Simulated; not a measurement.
# Li4Al4O8, RPBE: a self-consistent calculation at fixed positions

Program: an electronic-structure code (development build), plane waves with its own PAW datasets. The cell is strained, with displaced atoms. It was generated, and needn't be a real material.

## Input

Lengths are in Å, energies in eV and positions fractional. Keys for the starting density, mixing and convergence are left out.

```yaml
crystal:
  lattice:
    - [5.263143, -0.020537, -0.009023]
    - [-0.020537, 5.322953, 0.012946]
    - [-0.010966, 0.015734, 6.337608]
  atoms:
    - { symbol: Li, position: [0.803396, 0.815388, 0.99114] }
    - { symbol: Li, position: [0.674924, 0.32374, 0.247069] }
    - { symbol: Li, position: [0.183091, 0.196093, 0.505913] }
    - { symbol: Li, position: [0.305371, 0.697432, 0.753875] }
    - { symbol: Al, position: [0.167709, 0.18721, 0.007592] }
    - { symbol: Al, position: [0.334894, 0.684158, 0.249699] }
    - { symbol: Al, position: [0.832299, 0.833758, 0.508785] }
    - { symbol: Al, position: [0.687068, 0.323533, 0.753448] }
    - { symbol: O, position: [0.332687, 0.287853, 0.777283] }
    - { symbol: O, position: [0.217419, 0.85704, 0.025009] }
    - { symbol: O, position: [0.67552, 0.699509, 0.261064] }
    - { symbol: O, position: [0.783564, 0.161786, 0.514793] }
    - { symbol: O, position: [0.83852, 0.209232, 0.982042] }
    - { symbol: O, position: [0.715612, 0.648753, 0.733916] }
    - { symbol: O, position: [0.158122, 0.7967, 0.475085] }
    - { symbol: O, position: [0.298956, 0.339343, 0.224974] }
kpoints:
  mp_grid: { grid: [4, 4, 3], shift: [0.5, 0.5, 0.0] }
magnetization:
  spin_polarized: false
scf:
  occupations: { method: cold, width: 0.045 }
  lower_state_search: "off"
hamiltonian:
  pseudopotentials: { kind: paw }
  xc: rpbe
basis:
  ecutwfc: 420
```

## Result

- Free energy: -7559.8979 eV per cell, -472.4936 eV per atom (its zero depends on the PAW datasets)
- Energy extrapolated to zero smearing: -7559.8979 eV per cell
- Valence electrons: 72
- k-points at the start of the run: 24
- Spin: not polarised

Electrons near each atom are the smooth valence density's integral over a sphere (radii in Å: Li 1.40, Al 1.40, O 0.95). The spheres may overlap, only waves up to 11 Å⁻¹ are summed, and the values aren't ionic charges.

| Atom | Electrons |
|---|---|
| Li 1 | 3.43 |
| Li 2 | 3.53 |
| Li 3 | 3.29 |
| Li 4 | 3.19 |
| Al 5 | 4.47 |
| Al 6 | 3.83 |
| Al 7 | 3.93 |
| Al 8 | 4.05 |
| O 9 | 5.81 |
| O 10 | 5.84 |
| O 11 | 5.80 |
| O 12 | 5.83 |
| O 13 | 5.87 |
| O 14 | 5.84 |
| O 15 | 5.85 |
| O 16 | 5.84 |

Long-wave Fourier components of the smooth valence density, as the integral over the cell of the density times exp(-iG·r), in electrons:

| h k l | d, Å | Re | Im |
|---|---|---|---|
| 0 0 1 | 6.338 | 1.09 | -0.44 |
| 0 1 0 | 5.323 | 0.07 | -0.83 |
| 1 0 0 | 5.263 | 0.12 | 0.33 |
| 0 1 1 | 4.086 | 1.77 | -1.73 |
| 0 1 -1 | 4.066 | -1.60 | -1.78 |
| 1 0 -1 | 4.056 | 0.61 | -2.15 |
| 1 0 1 | 4.042 | -2.13 | -1.16 |
| 1 -1 0 | 3.757 | 7.88 | -2.01 |
| 1 1 0 | 3.728 | 7.07 | -0.86 |
| 1 -1 -1 | 3.240 | -0.56 | 0.67 |
| 1 -1 1 | 3.224 | 2.28 | -0.09 |
| 1 1 1 | 3.215 | -0.35 | -3.76 |
| 1 1 -1 | 3.212 | -1.20 | -2.33 |
| 0 0 2 | 3.169 | -0.02 | 0.01 |

This state isn't known to be the ground state.
